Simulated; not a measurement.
# Te4Re2Br2, PBE with spin-orbit coupling: a self-consistent calculation at fixed positions

Program: an electronic-structure code (development build), plane waves with its own PAW datasets. The cell is a known structure type with other elements put in, at an estimated volume. It was generated, and needn't be a real material.

## Input

Lengths are in Å, energies in eV and positions fractional. Keys for the starting density, mixing and convergence are left out.

```yaml
crystal:
  lattice:
    - [4.045609, 0.0, 0.0]
    - [2.022804, -5.971298, 0.0]
    - [0.0, 0.0, -8.828887]
  atoms:
    - { symbol: Te, position: [0.61077, 0.77846, 0.94839] }
    - { symbol: Te, position: [0.38923, 0.22154, 0.44839] }
    - { symbol: Te, position: [0.38923, 0.22154, 0.05161] }
    - { symbol: Te, position: [0.61077, 0.77846, 0.55161] }
    - { symbol: Re, position: [0.08659, 0.82682, 0.75] }
    - { symbol: Re, position: [0.91341, 0.17318, 0.25] }
    - { symbol: Br, position: [0.8391, 0.3218, 0.75] }
    - { symbol: Br, position: [0.1609, 0.6782, 0.25] }
kpoints:
  mp_grid: { grid: [5, 3, 2], shift: [0.0, 0.5, 0.0] }
magnetization:
  noncollinear: true
  spin_orbit: true
scf:
  occupations: { method: fermi_dirac }
hamiltonian:
  pseudopotentials: { kind: paw_fr }
  xc: pbe
basis:
  ecutwfc: 420
```

## Result

- Free energy: -55282.7312 eV per cell, -6910.3414 eV per atom (its zero depends on the PAW datasets)
- Energy extrapolated to zero smearing: -55282.5586 eV per cell
- Valence electrons: 108
- k-points at the start of the run: 16
- Spin: spinor wavefunctions, with every site's spin moment under 0.01 μB

Electrons near each atom are the smooth valence density's integral over a sphere (radii in Å: Te 1.40, Re 1.40, Br 1.40). The spheres may overlap, only waves up to 11 Å⁻¹ are summed, and the values aren't ionic charges.

| Atom | Electrons |
|---|---|
| Te 1 | 14.15 |
| Te 2 | 14.15 |
| Te 3 | 14.15 |
| Te 4 | 14.15 |
| Re 5 | 13.42 |
| Re 6 | 13.42 |
| Br 7 | 5.98 |
| Br 8 | 5.98 |

Long-wave Fourier components of the smooth valence density, as its integral over the cell times exp(-iG·r), in electrons:

| h k l | d, Å | Re | Im |
|---|---|---|---|
| 0 1 0 | 5.971 | 16.6 | 0.00 |
| 0 1 1 | 4.946 | -27.7 | 0.00 |
| 0 1 -1 | 4.946 | 27.7 | 0.00 |
| 0 0 2 | 4.414 | 7.14 | 0.00 |
| 1 0 0 | 3.832 | -12.7 | 0.00 |
| 1 1 0 | 3.832 | -12.7 | 0.00 |
| 0 1 2 | 3.550 | 0.32 | 0.00 |
| 0 1 -2 | 3.550 | 0.32 | 0.00 |
| 1 0 1 | 3.515 | -4.94 | 0.00 |
| 1 0 -1 | 3.515 | 4.94 | 0.00 |
| 1 1 1 | 3.515 | 4.95 | 0.00 |
| 1 1 -1 | 3.515 | -4.95 | 0.00 |
| 0 2 0 | 2.986 | -48.1 | 0.00 |
| 1 0 2 | 2.894 | -38.2 | 0.00 |

A later search on this cell and these settings reached a state 30 meV per atom lower, so the state above isn't the ground state.
